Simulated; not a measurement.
# Ba2PdZn3Au, r2SCAN: a self-consistent calculation at fixed positions

Program: an electronic-structure code (development build), plane waves with its own PAW datasets. The cell is a crystal's, with a point defect. It was generated, and needn't be a real material.

## Input

Lengths are in Å, energies in eV and positions fractional. Keys for the starting density, mixing and convergence are left out.

```yaml
crystal:
  lattice:
    - [-0.034606, -0.015596, 4.18463]
    - [-0.02636, -4.425766, 0.016588]
    - [7.375903, 2.263759, -2.160756]
  atoms:
    - { symbol: Ba, position: [0.353925, 0.355066, 0.713133] }
    - { symbol: Ba, position: [0.604366, 0.641335, 0.283706] }
    - { symbol: Pd, position: [0.069806, 0.991025, 0.993344] }
    - { symbol: Zn, position: [0.057325, 0.451986, 0.985369] }
    - { symbol: Zn, position: [0.138067, 0.210737, 0.295539] }
    - { symbol: Zn, position: [0.830948, 0.80215, 0.669367] }
    - { symbol: Au, position: [0.588486, 0.031762, 0.028457] }
kpoints:
  mp_grid: { grid: [5, 4, 3], shift: [0.0, 0.0, 0.0] }
magnetization:
  spin_polarized: false
scf:
  occupations: { method: fermi_dirac }
  lower_state_search: "off"
hamiltonian:
  pseudopotentials: { kind: paw }
  xc: r2scan
basis:
  ecutwfc: 500
```

## Result

- Free energy: -42047.1383 eV per cell, -6006.7340 eV per atom (its zero depends on the PAW datasets)
- Energy extrapolated to zero smearing: -42047.0558 eV per cell
- Valence electrons: 93
- k-points at the start of the run: 31
- Spin: not polarised

Electrons near each atom are the smooth valence density's integral over a sphere (radii in Å: Ba 1.40, Pd 1.40, Zn 1.40, Au 1.40). The spheres may overlap, only waves up to 11 Å⁻¹ are summed, and the values aren't ionic charges.

| Atom | Electrons |
|---|---|
| Ba 1 | 7.57 |
| Ba 2 | 7.62 |
| Pd 3 | 19.06 |
| Zn 4 | 12.21 |
| Zn 5 | 11.64 |
| Zn 6 | 11.46 |
| Au 7 | 19.01 |

Long-wave Fourier components of the smooth valence density, as its integral over the cell times exp(-iG·r), in electrons:

| h k l | d, Å | Re | Im |
|---|---|---|---|
| 0 0 1 | 7.344 | 32.7 | -2.37 |
| 0 1 -1 | 4.251 | 27.7 | -4.48 |
| 0 1 0 | 4.224 | 17.9 | -5.34 |
| 1 0 -1 | 4.042 | 12.6 | -6.30 |
| 1 0 0 | 4.007 | 13.1 | -1.71 |
| 0 0 2 | 3.672 | 14.1 | -4.98 |
| 0 1 -2 | 3.302 | 8.27 | 4.63 |
| 0 1 1 | 3.264 | 5.52 | -7.91 |
| 1 0 -2 | 3.207 | -4.03 | -5.38 |
| 1 0 1 | 3.155 | 0.06 | -1.37 |
| 1 1 -1 | 3.051 | 15.7 | 2.94 |
| 1 -1 0 | 3.029 | 15.4 | 6.81 |
| 1 1 -2 | 2.838 | -12.1 | 1.40 |
| 1 -1 -1 | 2.804 | -20.0 | 1.35 |

This state isn't known to be the ground state.
